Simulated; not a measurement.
# H3Al12, PBE: a self-consistent calculation at fixed positions

Program: an electronic-structure code (development build), plane waves with its own PAW datasets. The cell is a known structure type with other elements put in, then strained and with its atoms displaced. It was generated, and needn't be a real material.

## Input

Lengths are in Å, energies in eV and positions fractional. Keys for the starting density, mixing and convergence are left out.

```yaml
crystal:
  lattice:
    - [5.064341, -0.053068, 0.044001]
    - [2.621758, -8.393991, 0.200703]
    - [0.859339, 0.093735, -4.902979]
  atoms:
    - { symbol: H, position: [0.296131, 0.259378, 0.162912] }
    - { symbol: H, position: [0.587406, 0.717417, 0.20665] }
    - { symbol: Al, position: [0.285239, 0.030316, 0.994688] }
    - { symbol: H, position: [0.784893, 0.000518, 0.792841] }
    - { symbol: Al, position: [0.638579, 0.984121, 0.357874] }
    - { symbol: Al, position: [0.828508, 0.215445, 0.051081] }
    - { symbol: Al, position: [0.050709, 0.777475, 0.064698] }
    - { symbol: Al, position: [0.470318, 0.251977, 0.693057] }
    - { symbol: Al, position: [0.68483, 0.777808, 0.710444] }
    - { symbol: Al, position: [0.009237, 0.136362, 0.529001] }
    - { symbol: Al, position: [0.211688, 0.808948, 0.568262] }
    - { symbol: Al, position: [0.866156, 0.483144, 0.391505] }
    - { symbol: Al, position: [0.310036, 0.538252, 0.442101] }
    - { symbol: Al, position: [0.999519, 0.450041, 0.903913] }
    - { symbol: Al, position: [0.459128, 0.509351, 0.00623] }
kpoints:
  mp_grid: { grid: [4, 2, 4], shift: [0.0, 0.0, 0.0] }
magnetization:
  spin_polarized: false
scf:
  occupations: { method: methfessel_paxton, width: 0.0402 }
  lower_state_search: "off"
hamiltonian:
  pseudopotentials: { kind: paw }
  xc: pbe
basis:
  ecutwfc: 420
```

## Result

- Free energy: -6489.9567 eV per cell, -432.6638 eV per atom (its zero depends on the PAW datasets)
- Energy extrapolated to zero smearing: -6489.9563 eV per cell
- Valence electrons: 39
- k-points at the start of the run: 20
- Spin: not polarised

Electrons near each atom are the smooth valence density's integral over a sphere (radii in Å: H 0.66, Al 1.40). The spheres may overlap, only waves up to 11 Å⁻¹ are summed, and the values aren't ionic charges.

| Atom | Electrons |
|---|---|
| H 1 | 0.54 |
| H 2 | 0.54 |
| Al 3 | 2.21 |
| H 4 | 0.55 |
| Al 5 | 2.17 |
| Al 6 | 2.32 |
| Al 7 | 2.18 |
| Al 8 | 2.21 |
| Al 9 | 2.16 |
| Al 10 | 2.16 |
| Al 11 | 2.31 |
| Al 12 | 2.21 |
| Al 13 | 2.53 |
| Al 14 | 2.38 |
| Al 15 | 2.41 |

Long-wave Fourier components of the smooth valence density, as its integral over the cell times exp(-iG·r), in electrons:

| h k l | d, Å | Re | Im |
|---|---|---|---|
| 0 1 0 | 8.361 | -0.25 | -0.11 |
| 0 0 1 | 4.907 | 0.69 | 0.21 |
| 1 1 0 | 4.823 | 0.47 | 0.51 |
| 1 0 0 | 4.749 | 0.43 | -0.20 |
| 0 1 -1 | 4.312 | -0.61 | -2.17 |
| 0 2 0 | 4.180 | 0.51 | -0.20 |
| 0 1 1 | 4.156 | -0.15 | -0.01 |
| 1 2 0 | 3.772 | -0.23 | 0.39 |
| 1 0 1 | 3.743 | -0.08 | 0.09 |
| 1 1 1 | 3.724 | -0.93 | -0.26 |
| 1 -1 0 | 3.669 | 0.19 | 1.36 |
| 0 2 -1 | 3.250 | 0.41 | 0.36 |
| 1 1 -1 | 3.212 | 0.73 | -0.56 |
| 1 -1 1 | 3.174 | 0.75 | -0.95 |

This state isn't known to be the ground state.
